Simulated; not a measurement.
# Be16O16, PBE +U: a self-consistent calculation at fixed positions

Program: an electronic-structure code (development build), plane waves with its own PAW datasets. The cell is a crystal's, with a point defect. It was generated, and needn't be a real material.

## Input

Lengths are in Å, energies in eV and positions fractional. Keys for the starting density, mixing and convergence are left out.

```yaml
crystal:
  lattice:
    - [5.41188006, 0.0, 0.0]
    - [-2.70594003, 4.68682561, 0.0]
    - [0.0, 0.0, 8.74018629]
  atoms:
    - { symbol: Be, position: [0.166666667, 0.833333333, 0.0] }
    - { symbol: Be, position: [0.166666667, 0.833333333, 0.5] }
    - { symbol: Be, position: [0.186210043, 0.343105022, 0.003547123] }
    - { symbol: Be, position: [0.166666667, 0.333333333, 0.5] }
    - { symbol: Be, position: [0.656894978, 0.813789957, 0.003547123] }
    - { symbol: Be, position: [0.666666667, 0.833333333, 0.5] }
    - { symbol: Be, position: [0.656894978, 0.343105022, 0.003547123] }
    - { symbol: Be, position: [0.666666667, 0.333333333, 0.5] }
    - { symbol: Be, position: [0.333333333, 0.666666667, 0.25] }
    - { symbol: Be, position: [0.333333333, 0.666666667, 0.75] }
    - { symbol: Be, position: [0.333333333, 0.166666667, 0.25] }
    - { symbol: Be, position: [0.333333333, 0.166666667, 0.75] }
    - { symbol: Be, position: [0.833333333, 0.666666667, 0.25] }
    - { symbol: Be, position: [0.833333333, 0.666666667, 0.75] }
    - { symbol: Be, position: [0.833333333, 0.166666667, 0.25] }
    - { symbol: Be, position: [0.833333333, 0.166666667, 0.738936064] }
    - { symbol: O, position: [0.166666667, 0.833333333, 0.1895] }
    - { symbol: O, position: [0.166666667, 0.833333333, 0.6895] }
    - { symbol: O, position: [0.166666667, 0.333333333, 0.1895] }
    - { symbol: O, position: [0.166666667, 0.333333333, 0.6895] }
    - { symbol: O, position: [0.666666667, 0.833333333, 0.1895] }
    - { symbol: O, position: [0.666666667, 0.833333333, 0.6895] }
    - { symbol: O, position: [0.666666667, 0.333333333, 0.1895] }
    - { symbol: O, position: [0.666666667, 0.333333333, 0.6895] }
    - { symbol: O, position: [0.333333333, 0.666666667, 0.4395] }
    - { symbol: O, position: [0.333333333, 0.666666667, 0.9395] }
    - { symbol: O, position: [0.333333333, 0.166666667, 0.4395] }
    - { symbol: O, position: [0.333333333, 0.166666667, 0.9395] }
    - { symbol: O, position: [0.833333333, 0.666666667, 0.4395] }
    - { symbol: O, position: [0.833333333, 0.666666667, 0.9395] }
    - { symbol: O, position: [0.833333333, 0.166666667, 0.4395] }
    - { symbol: O, position: [0.833333333, 0.166666667, 0.9395], spin: 1.0 }
kpoints:
  mp_grid: { grid: [4, 4, 2], shift: [0.0, 0.0, 0.0] }
magnetization:
  spin_polarized: true
scf:
  occupations: { method: gaussian, width: 0.0239 }
hamiltonian:
  pseudopotentials: { kind: paw }
  xc: pbe
  hubbard:
    projectors: all-electron-ortho-atomic
    sites: [{ species: O, l: p, u_eff: 8.02 }]
basis:
  ecutwfc: 420
total_charge: 1
```

## Result

- Free energy: -10590.6809 eV per cell, -330.9588 eV per atom (its zero depends on the PAW datasets)
- Energy extrapolated to zero smearing: -10590.6809 eV per cell
- Valence electrons: 127
- k-points at the start of the run: 8
- Spin: collinear
- Total spin moment of the cell: about 1.0 μB

Electrons near each atom are the smooth valence density's integral over a sphere (radii in Å: Be 1.31, O 0.95). The spheres may overlap, only waves up to 11 Å⁻¹ are summed, and the values aren't ionic charges. The spin moments are the program's own, from other spheres that don't overlap.

| Atom | Electrons | Spin moment, μB |
|---|---|---|
| Be 1 | 4.32 | 0.00 |
| Be 2 | 4.33 | 0.00 |
| Be 3 | 4.35 | 0.00 |
| Be 4 | 4.33 | 0.00 |
| Be 5 | 4.35 | 0.00 |
| Be 6 | 4.33 | 0.00 |
| Be 7 | 4.35 | 0.00 |
| Be 8 | 4.33 | 0.00 |
| Be 9 | 4.32 | 0.00 |
| Be 10 | 4.33 | 0.00 |
| Be 11 | 4.32 | 0.00 |
| Be 12 | 4.33 | 0.00 |
| Be 13 | 4.32 | 0.00 |
| Be 14 | 4.33 | 0.00 |
| Be 15 | 4.32 | 0.00 |
| Be 16 | 4.22 | 0.01 |
| O 17 | 6.00 | 0.00 |
| O 18 | 6.00 | 0.00 |
| O 19 | 6.01 | 0.01 |
| O 20 | 6.00 | 0.02 |
| O 21 | 6.01 | 0.01 |
| O 22 | 6.00 | 0.02 |
| O 23 | 6.01 | 0.01 |
| O 24 | 6.00 | 0.02 |
| O 25 | 6.00 | 0.00 |
| O 26 | 6.02 | 0.00 |
| O 27 | 6.00 | 0.00 |
| O 28 | 6.02 | 0.00 |
| O 29 | 6.00 | 0.00 |
| O 30 | 6.02 | 0.00 |
| O 31 | 6.00 | 0.00 |
| O 32 | 5.61 | 0.67 |

Long-wave Fourier components of the smooth valence density, as its integral over the cell times exp(-iG·r), in electrons:

| h k l | d, Å | Re | Im |
|---|---|---|---|
| 0 0 1 | 8.740 | -0.38 | -0.22 |
| 0 1 0 | 4.687 | -0.36 | 0.47 |
| 1 0 0 | 4.687 | -0.36 | -0.47 |
| 1 -1 0 | 4.687 | 0.36 | -0.47 |
| 0 0 2 | 4.370 | -0.15 | -0.42 |
| 0 1 1 | 4.130 | -0.50 | 0.37 |
| 0 1 -1 | 4.130 | -0.24 | 0.48 |
| 1 0 1 | 4.130 | -0.24 | -0.48 |
| 1 0 -1 | 4.130 | -0.50 | -0.37 |
| 1 -1 1 | 4.130 | 0.50 | -0.37 |
| 1 -1 -1 | 4.130 | 0.24 | -0.48 |
| 0 1 2 | 3.196 | -0.47 | 0.06 |
| 0 1 -2 | 3.196 | 0.01 | 0.36 |
| 1 0 2 | 3.196 | 0.01 | -0.36 |

This state isn't known to be the ground state.
